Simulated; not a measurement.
# Pt4Se8, LDA: a self-consistent calculation at fixed positions

Program: an electronic-structure code (development build), plane waves with its own PAW datasets. The cell is strained, with displaced atoms. It was generated, and needn't be a real material.

## Input

Lengths are in Å, energies in eV and positions fractional. Keys for the starting density, mixing and convergence are left out.

```yaml
crystal:
  lattice:
    - [1.891595, 3.367774, -5.230689]
    - [-3.741175, 6.603328, -0.068777]
    - [1.89391, 3.261149, 5.163614]
  atoms:
    - { symbol: Pt, position: [0.009283, 0.998108, 0.003984] }
    - { symbol: Pt, position: [0.003282, 0.495643, 0.999088] }
    - { symbol: Pt, position: [0.489778, 0.998585, 0.493264] }
    - { symbol: Pt, position: [0.503194, 0.50003, 0.500303] }
    - { symbol: Se, position: [0.045354, 0.167802, 0.290412] }
    - { symbol: Se, position: [0.043507, 0.669091, 0.28655] }
    - { symbol: Se, position: [0.53689, 0.170584, 0.792074] }
    - { symbol: Se, position: [0.532989, 0.664893, 0.793668] }
    - { symbol: Se, position: [0.452294, 0.332718, 0.205867] }
    - { symbol: Se, position: [0.464152, 0.831946, 0.217416] }
    - { symbol: Se, position: [0.955083, 0.333641, 0.710022] }
    - { symbol: Se, position: [0.953674, 0.837705, 0.701255] }
kpoints:
  mp_grid: { grid: [3, 3, 3], shift: [0.5, 0.5, 0.5] }
magnetization:
  spin_polarized: false
scf:
  occupations: { method: fermi_dirac }
  lower_state_search: "off"
hamiltonian:
  pseudopotentials: { kind: paw }
  xc: lda
basis:
  ecutwfc: 420
```

## Result

- Free energy: -92050.4445 eV per cell, -7670.8704 eV per atom (its zero depends on the PAW datasets)
- Energy extrapolated to zero smearing: -92050.3954 eV per cell
- Valence electrons: 200
- k-points at the start of the run: 14
- Spin: not polarised

Electrons near each atom are the smooth valence density's integral over a sphere (radii in Å: Pt 1.40, Se 1.40). The spheres may overlap, only waves up to 11 Å⁻¹ are summed, and the values aren't ionic charges.

| Atom | Electrons |
|---|---|
| Pt 1 | 17.08 |
| Pt 2 | 17.09 |
| Pt 3 | 17.11 |
| Pt 4 | 17.10 |
| Se 5 | 15.04 |
| Se 6 | 14.99 |
| Se 7 | 14.93 |
| Se 8 | 14.95 |
| Se 9 | 14.99 |
| Se 10 | 15.05 |
| Se 11 | 15.03 |
| Se 12 | 14.94 |

Long-wave Fourier components of the smooth valence density, as its integral over the cell times exp(-iG·r), in electrons:

| h k l | d, Å | Re | Im |
|---|---|---|---|
| 0 1 0 | 6.523 | -0.09 | -0.45 |
| 1 1 0 | 5.633 | 0.06 | -1.80 |
| 1 0 0 | 5.572 | -0.56 | -2.85 |
| 0 1 1 | 5.529 | -0.30 | -2.96 |
| 0 0 1 | 5.524 | -0.26 | -1.34 |
| 1 0 -1 | 5.196 | 60.3 | -0.87 |
| 1 1 -1 | 4.085 | -0.09 | -0.91 |
| 1 -1 -1 | 4.043 | -0.21 | 0.76 |
| 1 1 1 | 3.816 | -0.09 | 2.93 |
| 1 2 0 | 3.584 | -0.85 | 0.69 |
| 0 2 1 | 3.543 | -0.41 | -0.23 |
| 0 1 -1 | 3.539 | -1.97 | -0.04 |
| 1 -1 0 | 3.538 | 1.20 | -0.50 |
| 1 2 1 | 3.308 | 1.10 | 0.91 |

This state isn't known to be the ground state.
